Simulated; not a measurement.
# ReAg2Cl6, PBE: a self-consistent calculation at fixed positions

Program: an electronic-structure code (development build), plane waves with its own PAW datasets. The cell is strained, with displaced atoms. It was generated, and needn't be a real material.

## Input

Lengths are in Å, energies in eV and positions fractional. Keys for the starting density, mixing and convergence are left out.

```yaml
crystal:
  lattice:
    - [6.626971, -0.006149, 0.082127]
    - [-3.318811, 5.804876, -0.08774]
    - [-3.245581, 1.89128, 5.755835]
  atoms:
    - { symbol: Re, position: [0.535411, 0.503024, 0.510026] }
    - { symbol: Ag, position: [0.749702, 0.268089, 0.263627] }
    - { symbol: Ag, position: [0.243858, 0.766698, 0.697867] }
    - { symbol: Cl, position: [0.37308, 0.280344, 0.224305] }
    - { symbol: Cl, position: [0.725247, 0.864855, 0.281341] }
    - { symbol: Cl, position: [0.170406, 0.646916, 0.244997] }
    - { symbol: Cl, position: [0.615609, 0.735248, 0.728667] }
    - { symbol: Cl, position: [0.236816, 0.130967, 0.722443] }
    - { symbol: Cl, position: [0.869902, 0.364808, 0.757368] }
kpoints:
  mp_grid: { grid: [4, 3, 3], shift: [0.0, 0.0, 0.5] }
magnetization:
  spin_polarized: false
scf:
  occupations: { method: fermi_dirac }
  lower_state_search: "off"
hamiltonian:
  pseudopotentials: { kind: paw }
  xc: pbe
basis:
  ecutwfc: 420
```

## Result

- Free energy: -32529.6585 eV per cell, -3614.4065 eV per atom (its zero depends on the PAW datasets)
- Energy extrapolated to zero smearing: -32529.5005 eV per cell
- Valence electrons: 95
- k-points at the start of the run: 19
- Spin: not polarised

Electrons near each atom are the smooth valence density's integral over a sphere (radii in Å: Re 1.40, Ag 1.40, Cl 1.28). The spheres may overlap, only waves up to 11 Å⁻¹ are summed, and the values aren't ionic charges.

| Atom | Electrons |
|---|---|
| Re 1 | 13.40 |
| Ag 2 | 17.89 |
| Ag 3 | 17.89 |
| Cl 4 | 6.20 |
| Cl 5 | 6.27 |
| Cl 6 | 6.16 |
| Cl 7 | 6.25 |
| Cl 8 | 6.16 |
| Cl 9 | 6.19 |

Long-wave Fourier components of the smooth valence density, as its integral over the cell times exp(-iG·r), in electrons:

| h k l | d, Å | Re | Im |
|---|---|---|---|
| 0 0 1 | 5.811 | -20.7 | -0.04 |
| 0 1 0 | 5.531 | -13.5 | 0.71 |
| 1 0 0 | 5.482 | -13.2 | 1.39 |
| 1 -1 -1 | 5.420 | -8.76 | 0.21 |
| 1 -1 0 | 4.869 | -15.1 | -4.02 |
| 0 1 1 | 4.794 | -15.8 | -2.62 |
| 1 0 -1 | 4.770 | -14.1 | -1.89 |
| 0 1 -1 | 3.511 | 30.1 | -7.44 |
| 1 0 1 | 3.495 | 31.6 | 1.86 |
| 1 -1 -2 | 3.427 | 32.8 | -3.22 |
| 1 -2 -1 | 3.342 | 21.9 | 2.30 |
| 1 1 0 | 3.338 | 27.0 | -5.65 |
| 2 -1 -1 | 3.313 | 24.6 | -1.99 |
| 1 -1 1 | 3.021 | -2.64 | 2.88 |

This state isn't known to be the ground state.
